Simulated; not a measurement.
# BiMn, PBE: a self-consistent calculation at fixed positions

Program: an electronic-structure code (development build), plane waves with its own PAW datasets. The cell is a known structure type with other elements put in, at an estimated volume. It was generated, and needn't be a real material.

## Input

Lengths are in Å, energies in eV and positions fractional. Keys for the starting density, mixing and convergence are left out.

```yaml
crystal:
  lattice:
    - [0.0, 2.945841, 2.945841]
    - [2.945841, 0.0, 2.945841]
    - [2.945841, 2.945841, 0.0]
  atoms:
    - { symbol: Bi, position: [0.0, 0.0, 0.0] }
    - { symbol: Mn, position: [0.5, 0.5, 0.5] }
kpoints:
  mp_grid: { grid: [5, 5, 5], shift: [0.0, 0.0, 0.0] }
magnetization:
  spin_polarized: false
scf:
  occupations: { method: fermi_dirac, width: 0.1453 }
  lower_state_search: "off"
hamiltonian:
  pseudopotentials: { kind: paw }
  xc: pbe
basis:
  ecutwfc: 420
```

## Result

- Free energy: -16292.8999 eV per cell, -8146.4499 eV per atom (its zero depends on the PAW datasets)
- Energy extrapolated to zero smearing: -16292.6509 eV per cell
- Valence electrons: 30
- k-points at the start of the run: 10
- Spin: not polarised

Electrons near each atom are the smooth valence density's integral over a sphere (radii in Å: Bi 1.40, Mn 1.40). The spheres may overlap, only waves up to 11 Å⁻¹ are summed, and the values aren't ionic charges.

| Atom | Electrons |
|---|---|
| Bi 1 | 12.83 |
| Mn 2 | 14.05 |

Long-wave Fourier components of the smooth valence density, as the integral over the cell of the density times exp(-iG·r), in electrons:

| h k l | d, Å | Re | Im |
|---|---|---|---|
| 0 0 1 | 3.402 | -2.21 | 0.00 |
| 0 1 0 | 3.402 | -2.21 | 0.00 |
| 1 0 0 | 3.402 | -2.21 | 0.00 |
| 1 1 1 | 3.402 | -2.21 | 0.00 |
| 0 1 1 | 2.946 | 17.9 | 0.00 |
| 1 0 1 | 2.946 | 17.9 | 0.00 |
| 1 1 0 | 2.946 | 17.9 | 0.00 |
| 0 1 -1 | 2.083 | 12.6 | 0.00 |
| 1 0 -1 | 2.083 | 12.6 | 0.00 |
| 1 1 2 | 2.083 | 12.6 | 0.00 |
| 1 2 1 | 2.083 | 12.6 | 0.00 |
| 1 -1 0 | 2.083 | 12.6 | 0.00 |
| 2 1 1 | 2.083 | 12.6 | 0.00 |
| 0 1 2 | 1.776 | -3.23 | 0.00 |

This state isn't known to be the ground state. Spin polarisation was switched off, and a magnetic state may lie much lower.
